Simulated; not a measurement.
# InNb, a composed functional: a self-consistent calculation at fixed positions

Program: an electronic-structure code (development build), plane waves with its own PAW datasets. The cell is a known structure type with other elements put in, then strained and with its atoms displaced. It was generated, and needn't be a real material.

## Input

Lengths are in Å, energies in eV and positions fractional. Keys for the starting density, mixing and convergence are left out.

```yaml
crystal:
  lattice:
    - [0.002292, 2.894754, 2.966374]
    - [2.75532, 0.032825, 2.935841]
    - [2.758843, 2.867745, 0.029302]
  atoms:
    - { symbol: In, position: [0.99335, 0.003326, 0.02086] }
    - { symbol: Nb, position: [0.255158, 0.264401, 0.25422] }
kpoints:
  mp_grid: { grid: [3, 4, 4], shift: [0, 0, 0] }
magnetization:
  spin_polarized: false
scf:
  occupations: { method: fermi_dirac }
hamiltonian:
  pseudopotentials: { kind: paw }
  xc:
    exchange: pbe
    correlation: pbe
    exx: [{ coeff: 0.334, omega: 1.103 }, { coeff: 0.076 }]
basis:
  ecutwfc: 420
```

## Result

The hybrid ran on the mesh above. Its free energy and density were then corrected to a 5×6×6 mesh, by adding the change that a PBE run showed between the two meshes.

- Free energy: -10152.3745 eV per cell, -5076.1873 eV per atom (its zero depends on the PAW datasets)
- Valence electrons: 26
- k-points at the start of the run: 26
- Spin: not polarised

Electrons near each atom are the smooth valence density's integral over a sphere (radii in Å: In 1.40, Nb 1.40). The spheres may overlap, only waves up to 11 Å⁻¹ are summed, and the values aren't ionic charges.

| Atom | Electrons |
|---|---|
| In 1 | 12.20 |
| Nb 2 | 11.55 |

Long-wave Fourier components of the smooth valence density, as its integral over the cell times exp(-iG·r), in electrons:

| h k l | d, Å | Re | Im |
|---|---|---|---|
| 1 1 1 | 3.314 | 9.24 | 6.46 |
| 1 0 0 | 3.310 | 7.93 | -7.07 |
| 0 0 1 | 3.271 | 7.84 | -8.41 |
| 0 1 0 | 3.265 | 7.41 | -7.45 |
| 1 1 0 | 2.936 | 0.89 | 0.96 |
| 1 0 1 | 2.864 | 0.83 | -0.27 |
| 0 1 1 | 2.756 | 0.84 | -0.34 |
| 2 1 1 | 2.072 | 8.89 | -1.06 |
| 0 1 -1 | 2.029 | 8.64 | 0.28 |
| 1 0 -1 | 2.010 | 8.50 | 0.79 |
| 1 2 1 | 2.009 | 8.39 | -1.52 |
| 1 1 2 | 1.988 | 8.25 | -1.77 |
| 1 -1 0 | 1.984 | 8.33 | 0.50 |
| 2 2 1 | 1.766 | 2.99 | -3.06 |

This state isn't known to be the ground state.
